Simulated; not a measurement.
# Mg3Zr, PBE: a self-consistent calculation at fixed positions

Program: an electronic-structure code (development build), plane waves with its own PAW datasets. The cell is a known structure type with other elements put in, then strained and with its atoms displaced. It was generated, and needn't be a real material.

## Input

Lengths are in Å, energies in eV and positions fractional. Keys for the starting density, mixing and convergence are left out.

```yaml
crystal:
  lattice:
    - [0.049132, 3.400919, 3.5317]
    - [3.616914, 0.023811, 3.55702]
    - [3.613202, 3.422528, 0.027523]
  atoms:
    - { symbol: Mg, position: [0.492763, 0.488828, 0.491896] }
    - { symbol: Zr, position: [0.984211, 0.030692, 0.00275] }
    - { symbol: Mg, position: [0.254544, 0.22134, 0.273293] }
    - { symbol: Mg, position: [0.74413, 0.737637, 0.754728] }
kpoints:
  mp_grid: { grid: [5, 5, 5], shift: [0.0, 0.5, 0.5] }
magnetization:
  spin_polarized: false
scf:
  occupations: { method: fermi_dirac }
  lower_state_search: "off"
hamiltonian:
  pseudopotentials: { kind: paw }
  xc: pbe
basis:
  ecutwfc: 420
```

## Result

- Free energy: -9954.6667 eV per cell, -2488.6667 eV per atom (its zero depends on the PAW datasets)
- Energy extrapolated to zero smearing: -9954.6265 eV per cell
- Valence electrons: 42
- k-points at the start of the run: 63
- Spin: not polarised

Electrons near each atom are the smooth valence density's integral over a sphere (radii in Å: Mg 1.40, Zr 1.40). The spheres may overlap, only waves up to 11 Å⁻¹ are summed, and the values aren't ionic charges.

| Atom | Electrons |
|---|---|
| Mg 1 | 8.94 |
| Zr 2 | 9.96 |
| Mg 3 | 9.06 |
| Mg 4 | 9.06 |

Long-wave Fourier components of the smooth valence density, as its integral over the cell times exp(-iG·r), in electrons:

| h k l | d, Å | Re | Im |
|---|---|---|---|
| 1 1 1 | 4.084 | 0.55 | -2.22 |
| 0 1 0 | 4.047 | 0.49 | -2.00 |
| 0 0 1 | 4.043 | -1.12 | -0.46 |
| 1 0 0 | 4.010 | -0.78 | 0.41 |
| 0 1 1 | 3.590 | -0.84 | -1.20 |
| 1 1 0 | 3.530 | -0.63 | -1.82 |
| 1 0 1 | 3.400 | -0.78 | 2.53 |
| 1 2 1 | 2.536 | 23.7 | 2.40 |
| 1 0 -1 | 2.499 | 23.9 | 1.69 |
| 1 1 2 | 2.485 | 23.7 | 0.26 |
| 1 -1 0 | 2.453 | 23.4 | -0.47 |
| 2 1 1 | 2.449 | 23.5 | 1.93 |
| 0 1 -1 | 2.448 | 23.3 | 2.10 |
| 1 2 2 | 2.167 | -2.78 | -2.92 |

This state isn't known to be the ground state.
